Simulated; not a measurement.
# Nb4B8Co4, r2SCAN: a self-consistent calculation at fixed positions

Program: an electronic-structure code (development build), plane waves with its own PAW datasets. The cell is strained, with displaced atoms. It was generated, and needn't be a real material.

## Input

Lengths are in Å, energies in eV and positions fractional. Keys for the starting density, mixing and convergence are left out.

```yaml
crystal:
  lattice:
    - [5.944702, -0.230892, -0.152837]
    - [-0.119201, 3.125533, -0.119324]
    - [-0.20729, -0.313479, 8.048206]
  atoms:
    - { symbol: Nb, position: [0.110905, 0.276116, 0.123836] }
    - { symbol: Nb, position: [0.365726, 0.741962, 0.634352] }
    - { symbol: Nb, position: [0.667633, 0.300239, 0.362183] }
    - { symbol: Nb, position: [0.873586, 0.753216, 0.867012] }
    - { symbol: B, position: [0.176402, 0.256101, 0.80974] }
    - { symbol: B, position: [0.334688, 0.742516, 0.294601] }
    - { symbol: B, position: [0.666023, 0.246381, 0.674911] }
    - { symbol: B, position: [0.841045, 0.79146, 0.196354] }
    - { symbol: B, position: [0.279461, 0.275003, 0.408731] }
    - { symbol: B, position: [0.270651, 0.787197, 0.894509] }
    - { symbol: B, position: [0.752814, 0.196439, 0.09416] }
    - { symbol: B, position: [0.755778, 0.777149, 0.632218] }
    - { symbol: Co, position: [0.009026, 0.258623, 0.626632] }
    - { symbol: Co, position: [0.5113, 0.793092, 0.121573] }
    - { symbol: Co, position: [0.4907, 0.275257, 0.866028] }
    - { symbol: Co, position: [0.028347, 0.71266, 0.363392] }
kpoints:
  mp_grid: { grid: [3, 6, 3], shift: [0.0, 0.5, 0.0] }
magnetization:
  spin_polarized: false
scf:
  occupations: { method: fermi_dirac }
  lower_state_search: "off"
hamiltonian:
  pseudopotentials: { kind: paw }
  xc: r2scan
basis:
  ecutwfc: 500
```

## Result

- Free energy: -40035.3387 eV per cell, -2502.2087 eV per atom (its zero depends on the PAW datasets)
- Energy extrapolated to zero smearing: -40035.2021 eV per cell
- Valence electrons: 144
- k-points at the start of the run: 27
- Spin: not polarised

Electrons near each atom are the smooth valence density's integral over a sphere (radii in Å: Nb 1.40, B 1.15, Co 1.39). The spheres may overlap, only waves up to 11 Å⁻¹ are summed, and the values aren't ionic charges.

| Atom | Electrons |
|---|---|
| Nb 1 | 11.87 |
| Nb 2 | 11.86 |
| Nb 3 | 11.70 |
| Nb 4 | 11.91 |
| B 5 | 3.89 |
| B 6 | 3.59 |
| B 7 | 3.64 |
| B 8 | 3.84 |
| B 9 | 3.19 |
| B 10 | 3.43 |
| B 11 | 3.58 |
| B 12 | 3.62 |
| Co 13 | 17.78 |
| Co 14 | 17.86 |
| Co 15 | 17.92 |
| Co 16 | 18.01 |

Long-wave Fourier components of the smooth valence density, as its integral over the cell times exp(-iG·r), in electrons:

| h k l | d, Å | Re | Im |
|---|---|---|---|
| 0 0 1 | 8.021 | 1.60 | 0.95 |
| 1 0 0 | 5.925 | 2.46 | -1.42 |
| 1 0 -1 | 4.898 | -23.9 | 4.81 |
| 1 0 1 | 4.643 | -19.5 | -0.62 |
| 0 0 2 | 4.011 | -10.7 | -0.91 |
| 1 0 -2 | 3.411 | 8.61 | -0.93 |
| 1 0 2 | 3.238 | -9.63 | -0.59 |
| 0 1 0 | 3.111 | -4.65 | -0.20 |
| 0 1 -1 | 2.982 | -13.0 | 1.03 |
| 2 0 0 | 2.962 | 38.1 | -3.89 |
| 1 -1 0 | 2.850 | -5.39 | 2.79 |
| 2 0 -1 | 2.831 | 22.3 | 1.57 |
| 0 1 1 | 2.825 | 23.4 | 1.08 |
| 2 0 1 | 2.730 | -13.7 | 3.80 |

This state isn't known to be the ground state.
